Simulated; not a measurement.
# PbMg2, a composed functional: a self-consistent calculation at fixed positions

Program: an electronic-structure code (development build), plane waves with its own PAW datasets. The cell is strained, with displaced atoms. It was generated, and needn't be a real material.

## Input

Lengths are in Å, energies in eV and positions fractional. Keys for the starting density, mixing and convergence are left out.

```yaml
crystal:
  lattice:
    - [-0.059272, 3.475711, 3.46775]
    - [3.314142, 0.081257, 3.327221]
    - [3.392729, 3.413769, 0.002669]
  atoms:
    - { symbol: Pb, position: [0.995889, 0.012119, 0.00052] }
    - { symbol: Mg, position: [0.262136, 0.240102, 0.231299] }
    - { symbol: Mg, position: [0.762606, 0.751422, 0.746567] }
kpoints:
  mp_grid: { grid: [3, 3, 3], shift: [0, 0, 0] }
magnetization:
  spin_polarized: false
scf:
  occupations: { method: fermi_dirac }
hamiltonian:
  pseudopotentials: { kind: paw }
  xc: { preset: r2scan0, exx: 0.246 }
basis:
  ecutwfc: 500
```

## Result

The hybrid ran on the mesh above. Its free energy and density were then corrected to a 5×5×5 mesh, by adding the change that an r2SCAN run showed between the two meshes.

- Free energy: -15771.4275 eV per cell, -5257.1425 eV per atom (its zero depends on the PAW datasets)
- Valence electrons: 34
- k-points at the start of the run: 14
- Spin: not polarised

Electrons near each atom are the smooth valence density's integral over a sphere (radii in Å: Pb 1.40, Mg 1.40). The spheres may overlap, only waves up to 11 Å⁻¹ are summed, and the values aren't ionic charges.

| Atom | Electrons |
|---|---|
| Pb 1 | 12.33 |
| Mg 2 | 8.82 |
| Mg 3 | 8.83 |

Long-wave Fourier components of the smooth valence density, as the integral over the cell of the density times exp(-iG·r), in electrons:

| h k l | d, Å | Re | Im |
|---|---|---|---|
| 1 0 0 | 4.019 | 9.82 | 0.26 |
| 1 1 1 | 3.927 | 8.28 | -0.55 |
| 0 0 1 | 3.924 | 10.3 | 0.02 |
| 0 1 0 | 3.804 | 9.85 | -0.70 |
| 1 0 1 | 3.402 | -6.28 | 0.32 |
| 1 1 0 | 3.392 | -6.28 | 0.33 |
| 0 1 1 | 3.381 | -6.21 | -2.10 |
| 2 1 1 | 2.454 | 18.6 | -0.92 |
| 1 0 -1 | 2.445 | 18.5 | -1.72 |
| 1 1 2 | 2.406 | 18.2 | 0.79 |
| 1 -1 0 | 2.390 | 18.2 | -0.76 |
| 0 1 -1 | 2.353 | 18.0 | -0.94 |
| 1 2 1 | 2.347 | 17.8 | -0.13 |
| 2 1 0 | 2.092 | 4.01 | -0.06 |

This state isn't known to be the ground state.
